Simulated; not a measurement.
# ZnWSb6Sr2, a composed functional: a self-consistent calculation at fixed positions

Program: an electronic-structure code (development build), plane waves with its own PAW datasets. The cell is a known structure type with other elements put in, at an estimated volume. It was generated, and needn't be a real material.

## Input

Lengths are in Å, energies in eV and positions fractional. Keys for the starting density, mixing and convergence are left out.

```yaml
crystal:
  lattice:
    - [0.0, 5.006978, 5.006978]
    - [5.006978, 0.0, 5.006978]
    - [5.006978, 5.006978, 0.0]
  atoms:
    - { symbol: Zn, position: [0.5, 0.5, 0.5] }
    - { symbol: W, position: [0.0, 0.0, 0.0] }
    - { symbol: Sb, position: [0.725, 0.275, 0.275] }
    - { symbol: Sb, position: [0.275, 0.725, 0.275] }
    - { symbol: Sb, position: [0.275, 0.725, 0.725] }
    - { symbol: Sb, position: [0.725, 0.275, 0.725] }
    - { symbol: Sb, position: [0.275, 0.275, 0.725] }
    - { symbol: Sb, position: [0.725, 0.725, 0.275] }
    - { symbol: Sr, position: [0.25, 0.25, 0.25] }
    - { symbol: Sr, position: [0.75, 0.75, 0.75] }
kpoints:
  mp_grid: { grid: [2, 2, 2], shift: [0, 0, 0] }
magnetization:
  spin_polarized: false
scf:
  occupations: { method: fermi_dirac }
hamiltonian:
  pseudopotentials: { kind: paw }
  xc:
    exchange: pbe
    correlation: pbe
    exx: { coeff: 0.177, omega: 0.251 }
basis:
  ecutwfc: 420
```

## Result

The hybrid ran on the mesh above. Its free energy and density were then corrected to a 3×3×3 mesh, by adding the change that a PBE run showed between the two meshes.

- Free energy: -59714.5388 eV per cell, -5971.4539 eV per atom (its zero depends on the PAW datasets)
- Valence electrons: 136
- k-points at the start of the run: 3
- Spin: not polarised

Electrons near each atom are the smooth valence density's integral over a sphere (radii in Å: Zn 1.40, W 1.40, Sb 1.40, Sr 1.40). The spheres may overlap, only waves up to 11 Å⁻¹ are summed, and the values aren't ionic charges.

| Atom | Electrons |
|---|---|
| Zn 1 | 13.17 |
| W 2 | 12.33 |
| Sb 3 | 13.34 |
| Sb 4 | 13.34 |
| Sb 5 | 13.34 |
| Sb 6 | 13.34 |
| Sb 7 | 13.34 |
| Sb 8 | 13.34 |
| Sr 9 | 8.01 |
| Sr 10 | 8.01 |

Long-wave Fourier components of the smooth valence density, as its integral over the cell times exp(-iG·r), in electrons:

| h k l | d, Å | Re | Im |
|---|---|---|---|
| 0 0 1 | 5.782 | -11.0 | 0.00 |
| 0 1 0 | 5.782 | -11.0 | 0.00 |
| 1 0 0 | 5.782 | -11.0 | 0.00 |
| 1 1 1 | 5.782 | -11.0 | 0.00 |
| 0 1 1 | 5.007 | 32.4 | 0.00 |
| 1 0 1 | 5.007 | 32.4 | 0.00 |
| 1 1 0 | 5.007 | 32.4 | 0.00 |
| 0 1 -1 | 3.541 | 10.5 | 0.00 |
| 1 0 -1 | 3.541 | 10.5 | 0.00 |
| 1 1 2 | 3.541 | 10.5 | 0.00 |
| 1 2 1 | 3.541 | 10.5 | 0.00 |
| 1 -1 0 | 3.541 | 10.5 | 0.00 |
| 2 1 1 | 3.541 | 10.5 | 0.00 |
| 0 1 2 | 3.019 | 1.34 | 0.00 |

This state isn't known to be the ground state.
